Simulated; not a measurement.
# O8Lu2V2, PBE: a self-consistent calculation at fixed positions

Program: an electronic-structure code (development build), plane waves with its own PAW datasets. The cell matches entry 1527817 of the Crystallography Open Database, at 1.000 times its volume per atom.

## Input

Lengths are in Å, energies in eV and positions fractional. Keys for the starting density, mixing and convergence are left out.

```yaml
crystal:
  lattice:
    - [-3.505, 3.505, 3.095]
    - [3.505, -3.505, 3.095]
    - [3.505, 3.505, -3.095]
  atoms:
    - { symbol: O, position: [0.54, 0.35, 0.19] }
    - { symbol: O, position: [0.1, 0.41, 0.31] }
    - { symbol: O, position: [0.16, 0.35, 0.81] }
    - { symbol: O, position: [0.1, 0.79, 0.69] }
    - { symbol: O, position: [0.21, 0.9, 0.31] }
    - { symbol: O, position: [0.65, 0.46, 0.81] }
    - { symbol: O, position: [0.59, 0.9, 0.69] }
    - { symbol: O, position: [0.65, 0.84, 0.19] }
    - { symbol: Lu, position: [0.0, 0.0, 0.0] }
    - { symbol: Lu, position: [0.75, 0.25, 0.5] }
    - { symbol: V, position: [0.5, 0.5, 0.0] }
    - { symbol: V, position: [0.25, 0.75, 0.5] }
kpoints:
  mp_grid: { grid: [4, 4, 4], shift: [0.5, 0.5, 0.5] }
magnetization:
  spin_polarized: false
scf:
  occupations: { method: fermi_dirac }
  lower_state_search: "off"
hamiltonian:
  pseudopotentials: { kind: paw }
  xc: pbe
basis:
  ecutwfc: 420
```

## Result

- Free energy: -39843.1494 eV per cell, -3320.2625 eV per atom (its zero depends on the PAW datasets)
- Energy extrapolated to zero smearing: -39843.1494 eV per cell
- Valence electrons: 124
- k-points at the start of the run: 11
- Spin: not polarised

Electrons near each atom are the smooth valence density's integral over a sphere (radii in Å: O 0.95, Lu 1.40, V 1.40). The spheres may overlap, only waves up to 11 Å⁻¹ are summed, and the values aren't ionic charges.

| Atom | Electrons |
|---|---|
| O 1 | 5.84 |
| O 2 | 5.84 |
| O 3 | 5.84 |
| O 4 | 5.84 |
| O 5 | 5.84 |
| O 6 | 5.84 |
| O 7 | 5.84 |
| O 8 | 5.84 |
| Lu 9 | 22.87 |
| Lu 10 | 22.87 |
| V 11 | 16.28 |
| V 12 | 16.28 |

Long-wave Fourier components of the smooth valence density, as its integral over the cell times exp(-iG·r), in electrons:

| h k l | d, Å | Re | Im |
|---|---|---|---|
| 0 1 0 | 4.640 | 7.18 | -7.18 |
| 0 1 -1 | 4.640 | 7.18 | 7.18 |
| 1 0 0 | 4.640 | 7.18 | 7.18 |
| 1 0 -1 | 4.640 | 7.18 | -7.18 |
| 1 -1 -1 | 3.505 | 60.4 | 0.00 |
| 1 -1 1 | 3.505 | 60.4 | 0.00 |
| 0 1 1 | 2.797 | 2.88 | 2.88 |
| 0 1 -2 | 2.797 | 2.88 | -2.88 |
| 1 0 1 | 2.797 | 2.88 | -2.88 |
| 1 0 -2 | 2.797 | 2.88 | 2.88 |
| 1 -2 0 | 2.797 | 2.88 | -2.88 |
| 1 -2 1 | 2.797 | 2.88 | 2.88 |
| 2 -1 0 | 2.797 | 2.88 | -2.88 |
| 2 -1 -1 | 2.797 | 2.88 | 2.88 |

This state isn't known to be the ground state.
